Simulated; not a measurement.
# S6Al4, r2SCAN: a self-consistent calculation at fixed positions

Program: an electronic-structure code (development build), plane waves with its own PAW datasets. The cell is disordered. It was generated, and needn't be a real material.

## Input

Lengths are in Å, energies in eV and positions fractional. Keys for the starting density, mixing and convergence are left out.

```yaml
crystal:
  lattice:
    - [6.219333, -0.466227, 0.881626]
    - [0.03263, 5.510982, 1.775475]
    - [-0.838303, -0.062919, 6.933338]
  atoms:
    - { symbol: S, position: [0.123936, 0.398583, 0.166977] }
    - { symbol: S, position: [0.132784, 0.278005, 0.800918] }
    - { symbol: S, position: [0.320786, 0.095514, 0.504599] }
    - { symbol: S, position: [0.342001, 0.784454, 0.894395] }
    - { symbol: S, position: [0.662349, 0.634322, 0.279792] }
    - { symbol: S, position: [0.071447, 0.884795, 0.224784] }
    - { symbol: Al, position: [0.606827, 0.490685, 0.710657] }
    - { symbol: Al, position: [0.493, 0.119599, 0.105623] }
    - { symbol: Al, position: [0.823001, 0.867981, 0.877271] }
    - { symbol: Al, position: [0.787798, 0.129371, 0.440235] }
kpoints:
  mp_grid: { grid: [3, 3, 3], shift: [0.5, 0.5, 0.0] }
magnetization:
  spin_polarized: false
scf:
  occupations: { method: fermi_dirac }
  lower_state_search: "off"
hamiltonian:
  pseudopotentials: { kind: paw }
  xc: r2scan
basis:
  ecutwfc: 500
```

## Result

- Free energy: -7589.9178 eV per cell, -758.9918 eV per atom (its zero depends on the PAW datasets)
- Energy extrapolated to zero smearing: -7589.8027 eV per cell
- Valence electrons: 48
- k-points at the start of the run: 14
- Spin: not polarised

Electrons near each atom are the smooth valence density's integral over a sphere (radii in Å: S 1.32, Al 1.40). The spheres may overlap, only waves up to 11 Å⁻¹ are summed, and the values aren't ionic charges.

| Atom | Electrons |
|---|---|
| S 1 | 4.93 |
| S 2 | 4.95 |
| S 3 | 4.93 |
| S 4 | 4.98 |
| S 5 | 5.04 |
| S 6 | 4.96 |
| Al 7 | 1.50 |
| Al 8 | 1.56 |
| Al 9 | 1.51 |
| Al 10 | 1.52 |

Long-wave Fourier components of the smooth valence density, as the integral over the cell of the density times exp(-iG·r), in electrons:

| h k l | d, Å | Re | Im |
|---|---|---|---|
| 0 0 1 | 6.670 | 3.54 | -4.90 |
| 1 0 0 | 6.295 | 1.76 | -9.01 |
| 0 1 0 | 5.530 | 2.49 | -0.05 |
| 0 1 1 | 5.054 | 0.96 | 4.92 |
| 1 0 1 | 4.645 | 5.93 | -5.74 |
| 1 0 -1 | 4.513 | -0.63 | -0.12 |
| 1 -1 0 | 4.216 | 4.59 | -0.10 |
| 1 1 0 | 4.095 | -4.40 | -7.09 |
| 1 -1 -1 | 3.951 | 1.25 | 8.59 |
| 1 1 1 | 3.931 | 3.35 | 0.73 |
| 0 1 -1 | 3.747 | -5.77 | 1.71 |
| 0 0 2 | 3.335 | -5.91 | 2.42 |
| 0 1 2 | 3.324 | 1.50 | -0.88 |
| 1 -1 1 | 3.272 | -5.60 | 2.51 |

This state isn't known to be the ground state.
